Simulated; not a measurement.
# TeSc, a composed functional: a self-consistent calculation at fixed positions

Program: an electronic-structure code (development build), plane waves with its own PAW datasets. The cell is a known structure type with other elements put in, at an estimated volume, with no exact symmetry. It was generated, and needn't be a real material.

## Input

Lengths are in Å, energies in eV and positions fractional. Keys for the starting density, mixing and convergence are left out.

```yaml
crystal:
  lattice:
    - [-0.03465588, 2.80674869, 2.82883719]
    - [2.8582637, 0.02288829, 2.77129302]
    - [2.8590484, 2.74998923, 0.02210358]
  atoms:
    - { symbol: Te, position: [0.467368, 0.509966, 0.534279] }
    - { symbol: Sc, position: [0.979377, 0.110624, 0.972054] }
kpoints:
  mp_grid: { grid: [5, 6, 6], shift: [0.5, 0.0, 0.0] }
magnetization:
  spin_polarized: false
scf:
  occupations: { method: fermi_dirac }
  lower_state_search: "off"
hamiltonian:
  pseudopotentials: { kind: paw }
  xc: { exchange: { rpw86: 0.58, rpbe: 0.42 }, correlation: pbesol }
basis:
  ecutwfc: 420
```

## Result

- Free energy: -9177.3563 eV per cell, -4588.6781 eV per atom (its zero depends on the PAW datasets)
- Energy extrapolated to zero smearing: -9177.3331 eV per cell
- Valence electrons: 27
- k-points at the start of the run: 92
- Spin: not polarised

Electrons near each atom are the smooth valence density's integral over a sphere (radii in Å: Te 1.40, Sc 1.40). The spheres may overlap, only waves up to 11 Å⁻¹ are summed, and the values aren't ionic charges.

| Atom | Electrons |
|---|---|
| Te 1 | 14.51 |
| Sc 2 | 9.86 |

Long-wave Fourier components of the smooth valence density, as its integral over the cell times exp(-iG·r), in electrons:

| h k l | d, Å | Re | Im |
|---|---|---|---|
| 1 0 0 | 3.302 | -3.20 | -1.20 |
| 1 1 1 | 3.249 | -3.80 | -1.88 |
| 0 0 1 | 3.212 | -3.15 | 3.35 |
| 0 1 0 | 3.212 | -4.84 | -3.75 |
| 0 1 1 | 2.876 | 14.1 | -5.57 |
| 1 1 0 | 2.788 | 13.7 | -1.97 |
| 1 0 1 | 2.766 | 14.4 | 1.70 |
| 1 0 -1 | 2.014 | 9.64 | 2.28 |
| 1 -1 0 | 2.005 | 8.61 | 4.62 |
| 2 1 1 | 1.992 | 9.78 | -0.26 |
| 1 2 1 | 1.990 | 7.80 | -4.41 |
| 1 1 2 | 1.982 | 9.64 | -2.55 |
| 0 1 -1 | 1.936 | 8.17 | -2.11 |
| 1 -1 -1 | 1.739 | -1.63 | -0.27 |

This state isn't known to be the ground state.
